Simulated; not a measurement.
# Mn4C4O12, PBE: a self-consistent calculation at fixed positions

Program: an electronic-structure code (development build), plane waves with its own PAW datasets. The cell is a known structure type with other elements put in, at an estimated volume. It was generated, and needn't be a real material.

## Input

Lengths are in Å, energies in eV and positions fractional. Keys for the starting density, mixing and convergence are left out.

```yaml
crystal:
  lattice:
    - [2.31561657, 4.01076583, 0.0]
    - [-2.31561558, 1.33692558, 4.83027284]
    - [4.63123215, -2.67384025, 4.83027284]
  atoms:
    - { symbol: Mn, position: [0.0, 0.0, 0.0], spin: 4.5 }
    - { symbol: Mn, position: [0.5, 0.5, 0.5], spin: 4.5 }
    - { symbol: Mn, position: [0.0, 0.0, 0.5], spin: -4.5 }
    - { symbol: Mn, position: [0.5, 0.5, 0.0], spin: -4.5 }
    - { symbol: C, position: [0.0, 0.5, 0.25] }
    - { symbol: C, position: [0.5, 0.0, 0.75] }
    - { symbol: C, position: [0.0, 0.5, 0.75] }
    - { symbol: C, position: [0.5, 0.0, 0.25] }
    - { symbol: O, position: [0.1382, 0.3618, 0.3882] }
    - { symbol: O, position: [0.6382, 0.8618, 0.8882] }
    - { symbol: O, position: [0.1382, 0.6382, 0.1118] }
    - { symbol: O, position: [0.6382, 0.1382, 0.6118] }
    - { symbol: O, position: [0.2236, 0.0, 0.75] }
    - { symbol: O, position: [0.7236, 0.5, 0.25] }
    - { symbol: O, position: [0.3618, 0.1382, 0.1118] }
    - { symbol: O, position: [0.8618, 0.6382, 0.6118] }
    - { symbol: O, position: [0.3618, 0.8618, 0.3882] }
    - { symbol: O, position: [0.8618, 0.3618, 0.8882] }
    - { symbol: O, position: [0.2764, 0.5, 0.75] }
    - { symbol: O, position: [0.7764, 0.0, 0.25] }
kpoints:
  mp_grid: { grid: [4, 4, 3], shift: [0.5, 0.5, 0.5] }
magnetization:
  spin_polarized: true
scf:
  occupations: { method: fermi_dirac, width: 0.0583 }
hamiltonian:
  pseudopotentials: { kind: paw }
  xc: pbe
basis:
  ecutwfc: 420
```

## Result

- Free energy: -23405.4142 eV per cell, -1170.2707 eV per atom (its zero depends on the PAW datasets)
- Energy extrapolated to zero smearing: -23405.4142 eV per cell
- Valence electrons: 148
- k-points at the start of the run: 24
- Spin: collinear
- Total spin moment of the cell: about 0.0 μB

Electrons near each atom are the smooth valence density's integral over a sphere (radii in Å: Mn 1.40, C 1.06, O 0.95). The spheres may overlap, only waves up to 11 Å⁻¹ are summed, and the values aren't ionic charges. The spin moments are the program's own, from other spheres that don't overlap.

| Atom | Electrons | Spin moment, μB |
|---|---|---|
| Mn 1 | 14.54 | 3.97 |
| Mn 2 | 14.54 | 3.97 |
| Mn 3 | 14.54 | -3.97 |
| Mn 4 | 14.54 | -3.97 |
| C 5 | 6.06 | 0.00 |
| C 6 | 6.06 | 0.00 |
| C 7 | 6.06 | 0.00 |
| C 8 | 6.06 | 0.00 |
| O 9 | 6.04 | 0.00 |
| O 10 | 6.04 | 0.00 |
| O 11 | 6.04 | 0.00 |
| O 12 | 6.04 | 0.00 |
| O 13 | 6.04 | 0.00 |
| O 14 | 6.04 | 0.00 |
| O 15 | 6.04 | 0.00 |
| O 16 | 6.04 | 0.00 |
| O 17 | 6.04 | 0.00 |
| O 18 | 6.04 | 0.00 |
| O 19 | 6.04 | 0.00 |
| O 20 | 6.04 | 0.00 |

Long-wave Fourier components of the smooth valence density, as its integral over the cell times exp(-iG·r), in electrons:

| h k l | d, Å | Re | Im |
|---|---|---|---|
| 1 1 0 | 3.509 | 22.5 | 0.00 |
| 1 -1 0 | 3.509 | 22.5 | 0.00 |
| 0 0 2 | 3.509 | 22.5 | 0.00 |
| 1 1 2 | 2.688 | 56.8 | 0.00 |
| 0 2 0 | 2.688 | 56.8 | 0.00 |
| 1 -1 -2 | 2.688 | 56.8 | 0.00 |
| 0 2 2 | 2.415 | -15.7 | 0.00 |
| 2 0 0 | 2.316 | 21.9 | 0.00 |
| 1 1 -2 | 2.316 | 21.9 | 0.00 |
| 1 -1 2 | 2.316 | 21.9 | 0.00 |
| 2 1 1 | 2.088 | 29.7 | 0.00 |
| 1 2 -1 | 2.088 | -29.7 | 0.00 |
| 1 0 3 | 2.088 | -29.7 | 0.00 |
| 1 -2 1 | 2.088 | 29.7 | 0.00 |

This state isn't known to be the ground state.
